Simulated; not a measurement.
# YCr, a composed functional: a self-consistent calculation at fixed positions

Program: an electronic-structure code (development build), plane waves with its own PAW datasets. The cell is a known structure type with other elements put in, at an estimated volume. It was generated, and needn't be a real material.

## Input

Lengths are in Å, energies in eV and positions fractional. Keys for the starting density, mixing and convergence are left out.

```yaml
crystal:
  lattice:
    - [0.0, 2.727913, 2.727913]
    - [2.727913, 0.0, 2.727913]
    - [2.727913, 2.727913, 0.0]
  atoms:
    - { symbol: "Y", position: [0.0, 0.0, 0.0] }
    - { symbol: Cr, position: [0.5, 0.5, 0.5], spin: 3.0 }
kpoints:
  mp_grid: { grid: [3, 3, 3], shift: [0, 0, 0] }
magnetization:
  spin_polarized: true
scf:
  occupations: { method: cold, width: 0.0212 }
  lower_state_search: full
hamiltonian:
  pseudopotentials: { kind: paw }
  xc: { exchange: pbesol, correlation: pbesol, exx: { coeff: 0.137 } }
basis:
  ecutwfc: 420
```

## Result

The hybrid ran on the mesh above. Its free energy and density were then corrected to a 6×6×6 mesh, by adding the change that a PBEsol run showed between the two meshes.

- Free energy: -7155.4704 eV per cell, -3577.7352 eV per atom (its zero depends on the PAW datasets)
- Valence electrons: 25
- Spin: collinear
- Total spin moment of the cell: about 3.9 μB

Electrons near each atom are the smooth valence density's integral over a sphere (radii in Å: Y 1.40, Cr 1.40). The spheres may overlap, only waves up to 11 Å⁻¹ are summed, and the values aren't ionic charges. The spin moments are the program's own, from other spheres that don't overlap.

| Atom | Electrons | Spin moment, μB |
|---|---|---|
| Y 1 | 9.16 | 0.04 |
| Cr 2 | 13.37 | 3.53 |

Long-wave Fourier components of the smooth valence density, as its integral over the cell times exp(-iG·r), in electrons:

| h k l | d, Å | Re | Im |
|---|---|---|---|
| 0 0 1 | 3.150 | -4.15 | 0.00 |
| 0 1 0 | 3.150 | -4.16 | 0.00 |
| 1 0 0 | 3.150 | -4.16 | 0.00 |
| 1 1 1 | 3.150 | -4.15 | 0.00 |
| 0 1 1 | 2.728 | 13.4 | 0.00 |
| 1 0 1 | 2.728 | 13.4 | 0.00 |
| 1 1 0 | 2.728 | 13.4 | 0.00 |
| 0 1 -1 | 1.929 | 9.09 | 0.00 |
| 1 0 -1 | 1.929 | 9.10 | 0.00 |
| 1 1 2 | 1.929 | 9.10 | 0.00 |
| 1 2 1 | 1.929 | 9.10 | 0.00 |
| 1 -1 0 | 1.929 | 9.10 | 0.00 |
| 2 1 1 | 1.929 | 9.09 | 0.00 |
| 0 1 2 | 1.645 | -3.52 | 0.00 |

This state isn't known to be the ground state.
